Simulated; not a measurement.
# F11NaZr2AgCl, r2SCAN: a self-consistent calculation at fixed positions

Program: an electronic-structure code (development build), plane waves with its own PAW datasets. The cell is a crystal's, with a point defect. It was generated, and needn't be a real material.

## Input

Lengths are in Å, energies in eV and positions fractional. Keys for the starting density, mixing and convergence are left out.

```yaml
crystal:
  lattice:
    - [8.090256, -0.005723, 0.006288]
    - [-0.684937, 5.884592, -0.00058]
    - [-2.216791, -1.956369, 5.256681]
  atoms:
    - { symbol: F, position: [0.344814, 0.726104, 0.618329] }
    - { symbol: F, position: [0.679843, 0.298908, 0.4225] }
    - { symbol: F, position: [0.014722, 0.320422, 0.338005] }
    - { symbol: F, position: [0.988999, 0.680428, 0.657053] }
    - { symbol: Na, position: [0.003037, 0.992572, 0.998816] }
    - { symbol: F, position: [0.511126, 0.527716, 0.014275] }
    - { symbol: F, position: [0.305248, 0.217026, 0.51463] }
    - { symbol: F, position: [0.6889, 0.787244, 0.483834] }
    - { symbol: Zr, position: [0.242764, 0.496501, 0.735755] }
    - { symbol: Zr, position: [0.765932, 0.489658, 0.261586] }
    - { symbol: F, position: [0.113832, 0.26509, 0.851951] }
    - { symbol: F, position: [0.883287, 0.739299, 0.154966] }
    - { symbol: F, position: [0.716742, 0.204284, 0.943042] }
    - { symbol: F, position: [0.289061, 0.781281, 0.044204] }
    - { symbol: Ag, position: [0.491826, 0.994109, 0.511854] }
    - { symbol: Cl, position: [0.603995, 0.907249, 0.112092] }
kpoints:
  mp_grid: { grid: [3, 3, 4], shift: [0.5, 0.5, 0.5] }
magnetization:
  spin_polarized: false
scf:
  occupations: { method: gaussian, width: 0.017 }
  lower_state_search: "off"
hamiltonian:
  pseudopotentials: { kind: paw }
  xc: r2scan
basis:
  ecutwfc: 500
```

## Result

- Free energy: -27486.9910 eV per cell, -1717.9369 eV per atom (its zero depends on the PAW datasets)
- Energy extrapolated to zero smearing: -27486.9888 eV per cell
- Valence electrons: 136
- k-points at the start of the run: 18
- Spin: not polarised

Electrons near each atom are the smooth valence density's integral over a sphere (radii in Å: F 0.96, Na 1.40, Zr 1.40, Ag 1.40, Cl 1.28). The spheres may overlap, only waves up to 11 Å⁻¹ are summed, and the values aren't ionic charges.

| Atom | Electrons |
|---|---|
| F 1 | 6.78 |
| F 2 | 6.77 |
| F 3 | 6.74 |
| F 4 | 6.73 |
| Na 5 | 8.26 |
| F 6 | 6.76 |
| F 7 | 6.75 |
| F 8 | 6.71 |
| Zr 9 | 10.21 |
| Zr 10 | 10.18 |
| F 11 | 6.73 |
| F 12 | 6.74 |
| F 13 | 6.72 |
| F 14 | 6.75 |
| Ag 15 | 17.83 |
| Cl 16 | 6.04 |

Long-wave Fourier components of the smooth valence density, as its integral over the cell times exp(-iG·r), in electrons:

| h k l | d, Å | Re | Im |
|---|---|---|---|
| 1 0 0 | 7.297 | -9.97 | 3.50 |
| 0 1 0 | 5.514 | 1.07 | 4.89 |
| 1 0 -1 | 5.495 | -9.95 | 2.08 |
| 0 0 1 | 5.258 | -9.79 | -1.30 |
| 1 -1 0 | 5.032 | -13.7 | 6.53 |
| 0 1 -1 | 4.715 | -4.86 | 4.38 |
| 1 1 -1 | 4.298 | 53.3 | -1.60 |
| 1 1 0 | 3.958 | -11.4 | -3.74 |
| 2 0 -1 | 3.845 | -3.29 | -4.90 |
| 1 -1 1 | 3.691 | 4.88 | 3.37 |
| 2 0 0 | 3.649 | 2.16 | -2.22 |
| 1 0 1 | 3.609 | 42.1 | 1.93 |
| 1 -1 -1 | 3.583 | 31.4 | 6.01 |
| 2 -1 0 | 3.458 | 39.1 | -6.03 |

This state isn't known to be the ground state.
